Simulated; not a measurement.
# V2, PBE: a self-consistent calculation at fixed positions

Program: an electronic-structure code (development build), plane waves with its own PAW datasets. The system is an isolated atom, molecule or cluster in a periodic box.

## Input

Lengths are in Å, energies in eV and positions fractional. Keys for the starting density, mixing and convergence are left out.

```yaml
crystal:
  lattice:
    - [6.891072, 0.0, 0.0]
    - [0.0, 10.138525, 0.0]
    - [0.0, 0.0, 7.362348]
  atoms:
    - { symbol: V, position: [0.587915, 0.382833, 0.067666] }
    - { symbol: V, position: [0.70738, 0.084226, 0.049803] }
kpoints:
  mp_grid: { grid: [1, 1, 1], shift: [0.0, 0.0, 0.0] }
magnetization:
  spin_polarized: false
scf:
  occupations: { method: fermi_dirac }
  lower_state_search: "off"
hamiltonian:
  pseudopotentials: { kind: paw }
  xc: pbe
basis:
  ecutwfc: 420
```

## Result

- Free energy: -5811.7161 eV per cell, -2905.8580 eV per atom (its zero depends on the PAW datasets)
- Energy extrapolated to zero smearing: -5811.2269 eV per cell
- Valence electrons: 26
- k-points at the start of the run: 1
- Spin: not polarised

Electrons near each atom are the smooth valence density's integral over a sphere (radii in Å: V 1.40). The spheres may overlap, only waves up to 11 Å⁻¹ are summed, and the values aren't ionic charges.

| Atom | Electrons |
|---|---|
| V 1 | 11.50 |
| V 2 | 11.50 |

Long-wave Fourier components of the smooth valence density, as its integral over the cell times exp(-iG·r), in electrons:

| h k l | d, Å | Re | Im |
|---|---|---|---|
| 0 1 0 | 10.139 | 1.53 | -14.7 |
| 0 0 1 | 7.362 | 21.9 | -8.46 |
| 1 0 0 | 6.891 | -12.9 | 17.3 |
| 0 1 1 | 5.957 | -3.27 | -12.0 |
| 0 1 -1 | 5.957 | 6.57 | -12.8 |
| 1 1 0 | 5.699 | 13.8 | 12.8 |
| 1 -1 0 | 5.699 | -5.10 | -3.06 |
| 0 2 0 | 5.069 | 5.95 | 1.25 |
| 1 0 1 | 5.031 | -5.49 | 19.5 |
| 1 0 -1 | 5.031 | -16.5 | 10.3 |
| 1 1 1 | 4.507 | 15.6 | 6.19 |
| 1 1 -1 | 4.507 | 7.91 | 16.2 |
| 1 -1 1 | 4.507 | -6.46 | -1.11 |
| 1 -1 -1 | 4.507 | -2.68 | -3.44 |

This state isn't known to be the ground state.
